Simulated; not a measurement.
# N2La, a composed functional: a self-consistent calculation at fixed positions

Program: an electronic-structure code (development build), plane waves with its own PAW datasets. The cell is a known structure type with other elements put in, then strained and with its atoms displaced. It was generated, and needn't be a real material.

## Input

Lengths are in Å, energies in eV and positions fractional. Keys for the starting density, mixing and convergence are left out.

```yaml
crystal:
  lattice:
    - [0.00694, 2.706027, 2.711106]
    - [2.705675, 0.009377, 2.708669]
    - [2.704523, 2.702438, 0.010529]
  atoms:
    - { symbol: "N", position: [0.21265, 0.262184, 0.278587] }
    - { symbol: "N", position: [0.817804, 0.721404, 0.731591] }
    - { symbol: La, position: [0.993792, 0.994086, 0.030304] }
kpoints:
  mp_grid: { grid: [6, 6, 6], shift: [0.0, 0.0, 0.5] }
magnetization:
  spin_polarized: false
scf:
  occupations: { method: fermi_dirac, width: 0.1326 }
  lower_state_search: "off"
hamiltonian:
  pseudopotentials: { kind: paw }
  xc: { exchange: r2scan, correlation: pbe }
basis:
  ecutwfc: 500
```

## Result

- Free energy: -7031.4021 eV per cell, -2343.8007 eV per atom (its zero depends on the PAW datasets)
- Energy extrapolated to zero smearing: -7031.3174 eV per cell
- Valence electrons: 21
- k-points at the start of the run: 108
- Spin: not polarised

Electrons near each atom are the smooth valence density's integral over a sphere (radii in Å: N 1.02, La 1.40). The spheres may overlap, only waves up to 11 Å⁻¹ are summed, and the values aren't ionic charges.

| Atom | Electrons |
|---|---|
| N 1 | 4.74 |
| N 2 | 4.75 |
| La 3 | 8.74 |

Long-wave Fourier components of the smooth valence density, as its integral over the cell times exp(-iG·r), in electrons:

| h k l | d, Å | Re | Im |
|---|---|---|---|
| 1 1 1 | 3.130 | 3.99 | -0.47 |
| 1 0 0 | 3.120 | 6.66 | -0.05 |
| 0 1 0 | 3.116 | 3.45 | 0.12 |
| 0 0 1 | 3.114 | 3.24 | -0.79 |
| 1 1 0 | 2.705 | -2.72 | 0.52 |
| 0 1 1 | 2.702 | -2.66 | -0.62 |
| 1 0 1 | 2.700 | -2.73 | 0.27 |
| 2 1 1 | 1.915 | 4.48 | -0.67 |
| 1 2 1 | 1.914 | 4.93 | -0.18 |
| 1 1 2 | 1.912 | 4.85 | -0.74 |
| 1 0 -1 | 1.909 | 4.35 | 0.05 |
| 1 -1 0 | 1.908 | 4.37 | -0.48 |
| 0 1 -1 | 1.906 | 4.88 | 0.56 |
| 2 2 1 | 1.634 | 1.04 | -0.08 |

This state isn't known to be the ground state.
